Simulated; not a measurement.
# O3TiY, HSE06: a self-consistent calculation at fixed positions

Program: an electronic-structure code (development build), plane waves with its own PAW datasets. The cell is a known structure type with other elements put in, at an estimated volume. It was generated, and needn't be a real material.

## Input

Lengths are in Å, energies in eV and positions fractional. Keys for the starting density, mixing and convergence are left out.

```yaml
crystal:
  lattice:
    - [3.814184, 0.0, 0.0]
    - [0.0, 3.814184, 0.0]
    - [0.0, 0.0, 3.814184]
  atoms:
    - { symbol: O, position: [0.5, 0.5, 0.0] }
    - { symbol: O, position: [0.0, 0.5, 0.5] }
    - { symbol: O, position: [0.5, 0.0, 0.5] }
    - { symbol: Ti, position: [0.5, 0.5, 0.5], spin: 1.0 }
    - { symbol: "Y", position: [0.0, 0.0, 0.0] }
kpoints:
  mp_grid: { grid: [5, 5, 5], shift: [0, 0, 0] }
magnetization:
  spin_polarized: true
scf:
  occupations: { method: fermi_dirac, width: 0.0138 }
hamiltonian:
  pseudopotentials: { kind: paw }
  xc: hse06
basis:
  ecutwfc: 420
```

## Result

- Free energy: -8059.3318 eV per cell, -1611.8664 eV per atom (its zero depends on the PAW datasets)
- Energy extrapolated to zero smearing: -8059.3315 eV per cell
- Valence electrons: 41
- k-points at the start of the run: 10
- Spin: collinear
- Total spin moment of the cell: about 0.8 μB

Electrons near each atom are the smooth valence density's integral over a sphere (radii in Å: O 0.95, Ti 1.40, Y 1.40). The spheres may overlap, only waves up to 11 Å⁻¹ are summed, and the values aren't ionic charges. The spin moments are the program's own, from other spheres that don't overlap.

| Atom | Electrons | Spin moment, μB |
|---|---|---|
| O 1 | 5.83 | -0.01 |
| O 2 | 5.83 | -0.01 |
| O 3 | 5.83 | -0.01 |
| Ti 4 | 12.68 | 0.38 |
| Y 5 | 8.63 | 0.12 |

Long-wave Fourier components of the smooth valence density, as the integral over the cell of the density times exp(-iG·r), in electrons:

| h k l | d, Å | Re | Im |
|---|---|---|---|
| 0 0 1 | 3.814 | -7.10 | 0.00 |
| 0 1 0 | 3.814 | -7.10 | 0.00 |
| 1 0 0 | 3.814 | -7.10 | 0.00 |
| 0 1 1 | 2.697 | 6.97 | 0.00 |
| 0 1 -1 | 2.697 | 6.97 | 0.00 |
| 1 0 1 | 2.697 | 6.97 | 0.00 |
| 1 0 -1 | 2.697 | 6.97 | 0.00 |
| 1 1 0 | 2.697 | 6.97 | 0.00 |
| 1 -1 0 | 2.697 | 6.97 | 0.00 |
| 1 1 1 | 2.202 | 8.39 | 0.00 |
| 1 1 -1 | 2.202 | 8.39 | 0.00 |
| 1 -1 1 | 2.202 | 8.39 | 0.00 |
| 1 -1 -1 | 2.202 | 8.39 | 0.00 |
| 0 0 2 | 1.907 | 15.6 | 0.00 |

This state isn't known to be the ground state. A hybrid can settle in a wrong state on a partly filled d or f shell, so these values are doubtful.
